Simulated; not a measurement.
# HgB4F6, r2SCAN: a self-consistent calculation at fixed positions

Program: an electronic-structure code (development build), plane waves with its own PAW datasets. The cell is a known structure type with other elements put in, at an estimated volume. It was generated, and needn't be a real material.

## Input

Lengths are in Å, energies in eV and positions fractional. Keys for the starting density, mixing and convergence are left out.

```yaml
crystal:
  lattice:
    - [4.978505, 0.0, 0.0]
    - [-1.699151, 5.502665, 0.0]
    - [-2.125026, -2.347251, 5.588382]
  atoms:
    - { symbol: Hg, position: [0.0, 0.0, 0.0] }
    - { symbol: B, position: [0.211, 0.131, 0.8091] }
    - { symbol: B, position: [0.789, 0.869, 0.1909] }
    - { symbol: F, position: [0.3881, 0.0127, 0.7443] }
    - { symbol: F, position: [0.6119, 0.9873, 0.2557] }
    - { symbol: B, position: [0.192, 0.324, 0.7372] }
    - { symbol: B, position: [0.808, 0.676, 0.2628] }
    - { symbol: F, position: [0.3306, 0.4104, 0.617] }
    - { symbol: F, position: [0.6694, 0.5896, 0.383] }
    - { symbol: F, position: [0.028, 0.4587, 0.7829] }
    - { symbol: F, position: [0.972, 0.5413, 0.2171] }
kpoints:
  mp_grid: { grid: [4, 4, 3], shift: [0.0, 0.0, 0.5] }
magnetization:
  spin_polarized: false
scf:
  occupations: { method: fermi_dirac }
  lower_state_search: "off"
hamiltonian:
  pseudopotentials: { kind: paw }
  xc: r2scan
basis:
  ecutwfc: 500
```

## Result

- Free energy: -19308.3980 eV per cell, -1755.3089 eV per atom (its zero depends on the PAW datasets)
- Energy extrapolated to zero smearing: -19308.3342 eV per cell
- Valence electrons: 74
- k-points at the start of the run: 26
- Spin: not polarised

Electrons near each atom are the smooth valence density's integral over a sphere (radii in Å: Hg 1.40, B 1.15, F 0.96). The spheres may overlap, only waves up to 11 Å⁻¹ are summed, and the values aren't ionic charges.

| Atom | Electrons |
|---|---|
| Hg 1 | 18.99 |
| B 2 | 4.48 |
| B 3 | 4.48 |
| F 4 | 6.81 |
| F 5 | 6.81 |
| B 6 | 5.90 |
| B 7 | 5.90 |
| F 8 | 6.89 |
| F 9 | 6.89 |
| F 10 | 6.86 |
| F 11 | 6.86 |

Long-wave Fourier components of the smooth valence density, as its integral over the cell times exp(-iG·r), in electrons:

| h k l | d, Å | Re | Im |
|---|---|---|---|
| 0 0 1 | 5.588 | 11.0 | 0.00 |
| 0 1 0 | 5.073 | 7.30 | 0.00 |
| 0 1 -1 | 4.792 | 7.31 | 0.00 |
| 1 0 -1 | 4.470 | -1.07 | 0.00 |
| 1 0 0 | 4.276 | 14.7 | 0.00 |
| 1 -1 0 | 4.250 | 12.4 | 0.00 |
| 1 -1 -1 | 3.580 | 6.85 | 0.00 |
| 1 -1 1 | 3.216 | 3.95 | 0.00 |
| 0 1 1 | 3.191 | 31.0 | 0.00 |
| 1 1 -1 | 3.166 | 9.08 | 0.00 |
| 1 0 -2 | 3.023 | 16.8 | 0.00 |
| 0 1 -2 | 2.984 | 13.7 | 0.00 |
| 1 0 1 | 2.847 | 38.2 | 0.00 |
| 0 0 2 | 2.794 | -11.5 | 0.00 |

This state isn't known to be the ground state.
